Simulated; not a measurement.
# P6N2Ti2Pd2Na2H6, PBE: a self-consistent calculation at fixed positions

Program: an electronic-structure code (development build), plane waves with its own PAW datasets. The cell is a stack of two films. It was generated, and needn't be a real material.

## Input

Lengths are in Å, energies in eV and positions fractional. Keys for the starting density, mixing and convergence are left out.

```yaml
crystal:
  lattice:
    - [5.643675, -0.088191, -0.032145]
    - [2.745796, -5.002069, -0.11407]
    - [-0.066931, 0.233765, 11.664623]
  atoms:
    - { symbol: P, position: [0.241443, 0.596386, 0.135705] }
    - { symbol: P, position: [0.587998, 0.747114, 0.370512] }
    - { symbol: P, position: [0.983401, 0.346069, 0.13305] }
    - { symbol: P, position: [0.831831, 0.994189, 0.369437] }
    - { symbol: P, position: [0.277593, 0.30789, 0.164108] }
    - { symbol: P, position: [0.542986, 0.041638, 0.404877] }
    - { symbol: "N", position: [0.503931, 0.082392, 0.072162] }
    - { symbol: "N", position: [0.325154, 0.255646, 0.304522] }
    - { symbol: Ti, position: [0.612355, 0.8221, 0.930408] }
    - { symbol: Ti, position: [0.277533, 0.49451, 0.694787] }
    - { symbol: Pd, position: [0.286118, 0.496659, 0.929622] }
    - { symbol: Pd, position: [0.618751, 0.823892, 0.695768] }
    - { symbol: Na, position: [0.951097, 0.170246, 0.812961] }
    - { symbol: Na, position: [0.94157, 0.166353, 0.575019] }
    - { symbol: H, position: [0.096121, 0.325031, 0.926794] }
    - { symbol: H, position: [0.260171, 0.002912, 0.696533] }
    - { symbol: H, position: [0.111052, 0.843329, 0.927457] }
    - { symbol: H, position: [0.804504, 0.993853, 0.694461] }
    - { symbol: H, position: [0.64737, 0.311677, 0.925712] }
    - { symbol: H, position: [0.783294, 0.473812, 0.6956] }
kpoints:
  mp_grid: { grid: [4, 4, 2], shift: [0.0, 0.5, 0.0] }
magnetization:
  spin_polarized: false
scf:
  occupations: { method: fermi_dirac }
  lower_state_search: "off"
hamiltonian:
  pseudopotentials: { kind: paw }
  xc: pbe
basis:
  ecutwfc: 420
```

## Result

- Free energy: -27286.2329 eV per cell, -1364.3116 eV per atom (its zero depends on the PAW datasets)
- Energy extrapolated to zero smearing: -27285.9989 eV per cell
- Valence electrons: 124
- k-points at the start of the run: 16
- Spin: not polarised

Electrons near each atom are the smooth valence density's integral over a sphere (radii in Å: P 1.39, N 1.02, Ti 1.40, Pd 1.40, Na 1.40, H 0.66). The spheres may overlap, only waves up to 11 Å⁻¹ are summed, and the values aren't ionic charges.

| Atom | Electrons |
|---|---|
| P 1 | 5.32 |
| P 2 | 5.22 |
| P 3 | 5.18 |
| P 4 | 5.35 |
| P 5 | 8.18 |
| P 6 | 7.13 |
| N 7 | 4.87 |
| N 8 | 5.05 |
| Ti 9 | 10.48 |
| Ti 10 | 10.33 |
| Pd 11 | 17.44 |
| Pd 12 | 17.33 |
| Na 13 | 8.54 |
| Na 14 | 8.38 |
| H 15 | 0.62 |
| H 16 | 0.64 |
| H 17 | 0.62 |
| H 18 | 0.65 |
| H 19 | 0.61 |
| H 20 | 0.65 |

Long-wave Fourier components of the smooth valence density, as its integral over the cell times exp(-iG·r), in electrons:

| h k l | d, Å | Re | Im |
|---|---|---|---|
| 0 0 1 | 11.657 | 14.8 | 28.4 |
| 0 0 2 | 5.829 | -7.59 | 2.86 |
| 0 1 0 | 4.956 | -1.04 | -0.88 |
| 1 0 0 | 4.905 | -15.3 | -6.44 |
| 1 1 0 | 4.904 | -19.3 | 11.9 |
| 0 1 -1 | 4.627 | -4.24 | 3.71 |
| 1 1 -1 | 4.570 | -8.99 | 8.29 |
| 1 0 1 | 4.536 | -11.8 | -17.1 |
| 1 0 -1 | 4.506 | -0.17 | -14.6 |
| 0 1 1 | 4.497 | -27.8 | -1.10 |
| 1 1 1 | 4.473 | 0.75 | 14.7 |
| 0 0 3 | 3.886 | 21.0 | 4.13 |
| 0 1 -2 | 3.852 | 0.68 | -0.82 |
| 1 1 -2 | 3.809 | 12.5 | 1.21 |

This state isn't known to be the ground state.
